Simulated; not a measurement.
# NaScTe2, a composed functional: a self-consistent calculation at fixed positions

Program: an electronic-structure code (development build), plane waves with its own PAW datasets. The cell is strained, with displaced atoms. It was generated, and needn't be a real material.

## Input

Lengths are in Å, energies in eV and positions fractional. Keys for the starting density, mixing and convergence are left out.

```yaml
crystal:
  lattice:
    - [4.135902, -0.00839, -0.03175]
    - [-2.075217, 3.590303, -0.024353]
    - [-2.126865, 1.116915, 7.429376]
  atoms:
    - { symbol: Na, position: [0.981514, 0.950563, 0.044627] }
    - { symbol: Sc, position: [0.558245, 0.526083, 0.484468] }
    - { symbol: Te, position: [0.219059, 0.748636, 0.738504] }
    - { symbol: Te, position: [0.760965, 0.246339, 0.252526] }
kpoints:
  mp_grid: { grid: [5, 5, 3], shift: [0.0, 0.0, 0.5] }
magnetization:
  spin_polarized: false
scf:
  occupations: { method: methfessel_paxton, width: 0.2312 }
  lower_state_search: "off"
hamiltonian:
  pseudopotentials: { kind: paw }
  xc: { exchange: { b88: 0.75, rpbe: 0.25 }, correlation: lda }
basis:
  ecutwfc: 420
```

## Result

- Free energy: -17782.5559 eV per cell, -4445.6390 eV per atom (its zero depends on the PAW datasets)
- Energy extrapolated to zero smearing: -17782.5565 eV per cell
- Valence electrons: 52
- k-points at the start of the run: 38
- Spin: not polarised

Electrons near each atom are the smooth valence density's integral over a sphere (radii in Å: Na 1.40, Sc 1.40, Te 1.40). The spheres may overlap, only waves up to 11 Å⁻¹ are summed, and the values aren't ionic charges.

| Atom | Electrons |
|---|---|
| Na 1 | 8.36 |
| Sc 2 | 9.43 |
| Te 3 | 14.25 |
| Te 4 | 14.38 |

Long-wave Fourier components of the smooth valence density, as its integral over the cell times exp(-iG·r), in electrons:

| h k l | d, Å | Re | Im |
|---|---|---|---|
| 0 0 1 | 7.425 | -2.96 | -3.25 |
| 0 0 2 | 3.712 | -8.99 | -3.69 |
| 0 1 0 | 3.552 | -0.17 | 3.32 |
| 1 -1 -1 | 3.545 | -1.84 | 2.66 |
| 1 0 0 | 3.517 | 3.22 | 3.58 |
| 1 0 -1 | 3.429 | -8.39 | -1.17 |
| 1 -1 0 | 3.414 | -7.19 | -3.76 |
| 0 1 1 | 3.391 | -7.07 | -1.19 |
| 0 1 -1 | 3.046 | 30.9 | 1.84 |
| 1 -1 -2 | 3.020 | 31.1 | -0.25 |
| 1 0 1 | 2.976 | 30.9 | -1.05 |
| 1 0 -2 | 2.822 | -0.77 | 7.29 |
| 1 -1 1 | 2.792 | 3.09 | -2.04 |
| 0 1 2 | 2.763 | 1.81 | -1.63 |

This state isn't known to be the ground state.
